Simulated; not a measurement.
# CuKNa2F2, a composed functional: a self-consistent calculation at fixed positions

Program: an electronic-structure code (development build), plane waves with its own PAW datasets. The cell is a known structure type with other elements put in, at an estimated volume. It was generated, and needn't be a real material.

## Input

Lengths are in Å, energies in eV and positions fractional. Keys for the starting density, mixing and convergence are left out.

```yaml
crystal:
  lattice:
    - [0.0, 4.433987, 0.0]
    - [4.433987, 0.0, 0.0]
    - [2.216993, 2.216993, -5.580142]
  atoms:
    - { symbol: Cu, position: [0.0, 0.0, 0.0] }
    - { symbol: K, position: [0.581, 0.581, 0.838] }
    - { symbol: Na, position: [0.266, 0.766, 0.468] }
    - { symbol: Na, position: [0.766, 0.266, 0.468] }
    - { symbol: F, position: [0.833, 0.833, 0.334] }
    - { symbol: F, position: [0.159, 0.159, 0.682] }
kpoints:
  mp_grid: { grid: [5, 5, 3], shift: [0.5, 0.5, 0.5] }
magnetization:
  spin_polarized: false
scf:
  occupations: { method: fermi_dirac, width: 0.0603 }
  lower_state_search: "off"
hamiltonian:
  pseudopotentials: { kind: paw }
  xc:
    exchange: { pbe: { weight: 1.0, kappa: 1.256, mu: 0.1151 } }
    correlation: pbe
basis:
  ecutwfc: 420
```

## Result

- Free energy: -12636.6200 eV per cell, -2106.1033 eV per atom (its zero depends on the PAW datasets)
- Energy extrapolated to zero smearing: -12636.6102 eV per cell
- Valence electrons: 60
- k-points at the start of the run: 24
- Spin: not polarised

Electrons near each atom are the smooth valence density's integral over a sphere (radii in Å: Cu 1.40, K 1.40, Na 1.40, F 0.96). The spheres may overlap, only waves up to 11 Å⁻¹ are summed, and the values aren't ionic charges.

| Atom | Electrons |
|---|---|
| Cu 1 | 19.03 |
| K 2 | 7.90 |
| Na 3 | 8.33 |
| Na 4 | 8.33 |
| F 5 | 6.73 |
| F 6 | 6.73 |

Long-wave Fourier components of the smooth valence density, as its integral over the cell times exp(-iG·r), in electrons:

| h k l | d, Å | Re | Im |
|---|---|---|---|
| 0 0 1 | 5.580 | -0.23 | 3.17 |
| 0 1 0 | 4.121 | 17.2 | 3.20 |
| 0 1 1 | 4.121 | 17.2 | -3.20 |
| 1 0 0 | 4.121 | 17.2 | 3.20 |
| 1 0 1 | 4.121 | 17.2 | -3.20 |
| 1 1 1 | 3.135 | 17.6 | 0.00 |
| 1 -1 0 | 3.135 | 17.6 | 0.00 |
| 0 1 -1 | 2.850 | 3.46 | 3.93 |
| 1 0 -1 | 2.850 | 3.46 | 3.93 |
| 0 1 2 | 2.850 | 3.46 | -3.93 |
| 1 0 2 | 2.850 | 3.46 | -3.93 |
| 0 0 2 | 2.790 | 17.9 | 9.86 |
| 1 1 0 | 2.733 | 23.9 | -6.70 |
| 1 1 2 | 2.733 | 23.9 | 6.70 |

This state isn't known to be the ground state.
